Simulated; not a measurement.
# Fe10Y2, PBE: a self-consistent calculation at fixed positions

Program: an electronic-structure code (development build), plane waves with its own PAW datasets. The cell is strained, with displaced atoms. It was generated, and needn't be a real material.

## Input

Lengths are in Å, energies in eV and positions fractional. Keys for the starting density, mixing and convergence are left out.

```yaml
crystal:
  lattice:
    - [2.410811, 4.236678, -0.005052]
    - [-2.474271, 4.273317, -0.013592]
    - [0.014239, -0.017947, 8.128488]
  atoms:
    - { symbol: Fe, position: [0.508612, 0.536272, 0.266185] }
    - { symbol: Fe, position: [0.483199, 0.584143, 0.757163] }
    - { symbol: Fe, position: [0.451867, 0.071452, 0.27608] }
    - { symbol: Fe, position: [0.448768, 0.027626, 0.763949] }
    - { symbol: Fe, position: [0.98353, 0.552707, 0.284356] }
    - { symbol: Fe, position: [0.01578, 0.500171, 0.759021] }
    - { symbol: "Y", position: [0.983447, 0.02217, 0.984537] }
    - { symbol: "Y", position: [0.056091, 0.971859, 0.466305] }
    - { symbol: Fe, position: [0.310745, 0.329782, 0.017504] }
    - { symbol: Fe, position: [0.32377, 0.338853, 0.515836] }
    - { symbol: Fe, position: [0.630404, 0.685046, 0.974334] }
    - { symbol: Fe, position: [0.691205, 0.690509, 0.524607] }
kpoints:
  mp_grid: { grid: [4, 4, 3], shift: [0.0, 0.5, 0.5] }
magnetization:
  spin_polarized: false
scf:
  occupations: { method: fermi_dirac }
  lower_state_search: "off"
hamiltonian:
  pseudopotentials: { kind: paw }
  xc: pbe
basis:
  ecutwfc: 420
```

## Result

- Free energy: -52498.0725 eV per cell, -4374.8394 eV per atom (its zero depends on the PAW datasets)
- Energy extrapolated to zero smearing: -52497.6123 eV per cell
- Valence electrons: 182
- k-points at the start of the run: 24
- Spin: not polarised

Electrons near each atom are the smooth valence density's integral over a sphere (radii in Å: Fe 1.40, Y 1.40). The spheres may overlap, only waves up to 11 Å⁻¹ are summed, and the values aren't ionic charges.

| Atom | Electrons |
|---|---|
| Fe 1 | 15.90 |
| Fe 2 | 16.43 |
| Fe 3 | 16.08 |
| Fe 4 | 16.40 |
| Fe 5 | 16.08 |
| Fe 6 | 16.19 |
| Y 7 | 9.01 |
| Y 8 | 9.16 |
| Fe 9 | 15.85 |
| Fe 10 | 16.10 |
| Fe 11 | 16.20 |
| Fe 12 | 16.10 |

Long-wave Fourier components of the smooth valence density, as its integral over the cell times exp(-iG·r), in electrons:

| h k l | d, Å | Re | Im |
|---|---|---|---|
| 0 0 1 | 8.128 | -4.28 | 4.05 |
| 0 1 0 | 4.264 | -34.7 | 7.99 |
| 1 1 0 | 4.255 | -44.0 | -6.01 |
| 1 0 0 | 4.209 | -36.2 | -12.8 |
| 0 0 2 | 4.064 | -12.3 | 16.4 |
| 0 1 -1 | 3.784 | 8.61 | -2.14 |
| 1 1 -1 | 3.776 | -4.81 | -0.02 |
| 0 1 1 | 3.768 | -4.12 | -3.48 |
| 1 1 1 | 3.763 | 15.2 | -8.07 |
| 1 0 1 | 3.739 | -2.23 | -2.84 |
| 1 0 -1 | 3.736 | -3.78 | 2.31 |
| 0 1 -2 | 2.950 | 16.2 | -5.69 |
| 1 1 -2 | 2.945 | 1.70 | 5.68 |
| 0 1 2 | 2.934 | 5.99 | -2.44 |

This state isn't known to be the ground state.
